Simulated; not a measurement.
# K3CsPb2Cd2, a composed functional: a self-consistent calculation at fixed positions

Program: an electronic-structure code (development build), plane waves with its own PAW datasets. The cell is a crystal's, with a point defect. It was generated, and needn't be a real material.

## Input

Lengths are in Å, energies in eV and positions fractional. Keys for the starting density, mixing and convergence are left out.

```yaml
crystal:
  lattice:
    - [-6.669082, -0.050531, -0.026248]
    - [-0.01139, -4.476636, 5.630749]
    - [0.055916, 4.504799, 5.652863]
  atoms:
    - { symbol: K, position: [0.736267, 0.30958, 0.011831] }
    - { symbol: K, position: [0.308735, 0.072515, 0.327643] }
    - { symbol: K, position: [0.747121, 0.962806, 0.639696] }
    - { symbol: Cs, position: [0.266986, 0.701907, 0.922433] }
    - { symbol: Pb, position: [0.742664, 0.743876, 0.217575] }
    - { symbol: Pb, position: [0.258018, 0.221513, 0.817349] }
    - { symbol: Cd, position: [0.97032, 0.466281, 0.491814] }
    - { symbol: Cd, position: [0.511191, 0.515433, 0.534566] }
kpoints:
  mp_grid: { grid: [3, 3, 3], shift: [0.5, 0.0, 0.5] }
magnetization:
  spin_polarized: false
scf:
  occupations: { method: fermi_dirac, width: 0.0183 }
  lower_state_search: "off"
hamiltonian:
  pseudopotentials: { kind: paw }
  xc: { exchange: rpbe, correlation: lyp }
basis:
  ecutwfc: 420
```

## Result

- Free energy: -50638.5991 eV per cell, -6329.8249 eV per atom (its zero depends on the PAW datasets)
- Energy extrapolated to zero smearing: -50638.5991 eV per cell
- Valence electrons: 104
- k-points at the start of the run: 14
- Spin: not polarised

Electrons near each atom are the smooth valence density's integral over a sphere (radii in Å: K 1.40, Cs 1.40, Pb 1.40, Cd 1.40). The spheres may overlap, only waves up to 11 Å⁻¹ are summed, and the values aren't ionic charges.

| Atom | Electrons |
|---|---|
| K 1 | 7.83 |
| K 2 | 7.82 |
| K 3 | 7.82 |
| Cs 4 | 6.71 |
| Pb 5 | 12.08 |
| Pb 6 | 12.07 |
| Cd 7 | 18.68 |
| Cd 8 | 18.70 |

Long-wave Fourier components of the smooth valence density, as its integral over the cell times exp(-iG·r), in electrons:

| h k l | d, Å | Re | Im |
|---|---|---|---|
| 0 0 1 | 7.043 | -23.4 | 4.07 |
| 0 1 0 | 7.010 | -25.0 | -4.02 |
| 1 0 0 | 6.668 | -5.75 | 5.88 |
| 0 1 1 | 5.642 | 37.1 | -2.90 |
| 1 0 -1 | 4.883 | -13.2 | -3.43 |
| 1 1 0 | 4.848 | -15.2 | -10.6 |
| 1 -1 0 | 4.815 | 12.2 | -2.42 |
| 1 0 1 | 4.803 | 12.4 | -8.77 |
| 0 1 -1 | 4.490 | 9.46 | -0.03 |
| 1 -1 -1 | 4.324 | 4.98 | -6.07 |
| 1 1 1 | 4.290 | -1.71 | 15.0 |
| 1 1 -1 | 3.751 | 14.2 | -3.86 |
| 1 -1 1 | 3.699 | -12.7 | -1.38 |
| 0 0 2 | 3.522 | 18.1 | -0.15 |

This state isn't known to be the ground state.
